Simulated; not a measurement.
# Mo2Mg2, LDA: a self-consistent calculation at fixed positions

Program: an electronic-structure code (development build), plane waves with its own PAW datasets. The cell is a known structure type with other elements put in, then strained and with its atoms displaced. It was generated, and needn't be a real material.

## Input

Lengths are in Å, energies in eV and positions fractional. Keys for the starting density, mixing and convergence are left out.

```yaml
crystal:
  lattice:
    - [4.64851, -0.034396, 0.002712]
    - [-0.041599, 5.659867, -0.01671]
    - [0.031001, -0.014733, 4.934814]
  atoms:
    - { symbol: Mo, position: [0.004923, 0.183706, 0.249886], spin: 2, spin_axis: [1.0, 0.0, 0.0] }
    - { symbol: Mo, position: [0.003531, 0.819761, 0.743456], spin: 2, spin_axis: [-0.5, 0.86602, 0.0] }
    - { symbol: Mg, position: [0.492036, 0.669463, 0.257035] }
    - { symbol: Mg, position: [0.501032, 0.319777, 0.741583] }
kpoints:
  mp_grid: { grid: [4, 3, 4], shift: [0.5, 0.0, 0.5] }
magnetization:
  noncollinear: true
  spin_orbit: false
scf:
  occupations: { method: fermi_dirac }
hamiltonian:
  pseudopotentials: { kind: paw }
  xc: lda
basis:
  ecutwfc: 420
```

## Result

- Free energy: -13479.4245 eV per cell, -3369.8561 eV per atom (its zero depends on the PAW datasets)
- Energy extrapolated to zero smearing: -13479.3460 eV per cell
- Valence electrons: 48
- k-points at the start of the run: 24
- Spin: spinor wavefunctions
- Total spin moment of the cell: about (0.0, 0.0, 0.0) μB

Electrons near each atom are the smooth valence density's integral over a sphere (radii in Å: Mo 1.40, Mg 1.40). The spheres may overlap, only waves up to 11 Å⁻¹ are summed, and the values aren't ionic charges. The spin moments are the program's own, under a smooth weight round each atom that overlaps its neighbours', so an atom can show some of a neighbour's spin and they needn't add up to the total.

| Atom | Electrons | Spin moment (x, y, z), μB |
|---|---|---|
| Mo 1 | 12.08 | 1.79, -1.06, 0.00 |
| Mo 2 | 12.07 | -1.80, 1.07, 0.00 |
| Mg 3 | 8.68 | -0.01, 0.00, 0.00 |
| Mg 4 | 8.68 | 0.01, 0.00, 0.00 |

Long-wave Fourier components of the smooth valence density, as its integral over the cell times exp(-iG·r), in electrons:

| h k l | d, Å | Re | Im |
|---|---|---|---|
| 0 1 0 | 5.659 | 1.72 | -0.38 |
| 0 0 1 | 4.935 | -1.28 | -0.02 |
| 1 0 0 | 4.648 | 4.73 | -0.94 |
| 0 1 -1 | 3.730 | 3.33 | -0.93 |
| 0 1 1 | 3.709 | -2.91 | 0.37 |
| 1 -1 0 | 3.618 | 14.2 | -0.20 |
| 1 1 0 | 3.566 | 14.7 | 0.13 |
| 1 0 1 | 3.395 | -0.12 | 0.01 |
| 1 0 -1 | 3.372 | 0.87 | 0.03 |
| 1 -1 1 | 2.930 | 25.6 | -0.03 |
| 1 -1 -1 | 2.905 | -26.2 | 0.70 |
| 1 1 1 | 2.893 | -25.8 | -0.52 |
| 1 1 -1 | 2.888 | 24.9 | -0.17 |
| 0 2 0 | 2.830 | -17.3 | -0.34 |

This state isn't known to be the ground state.
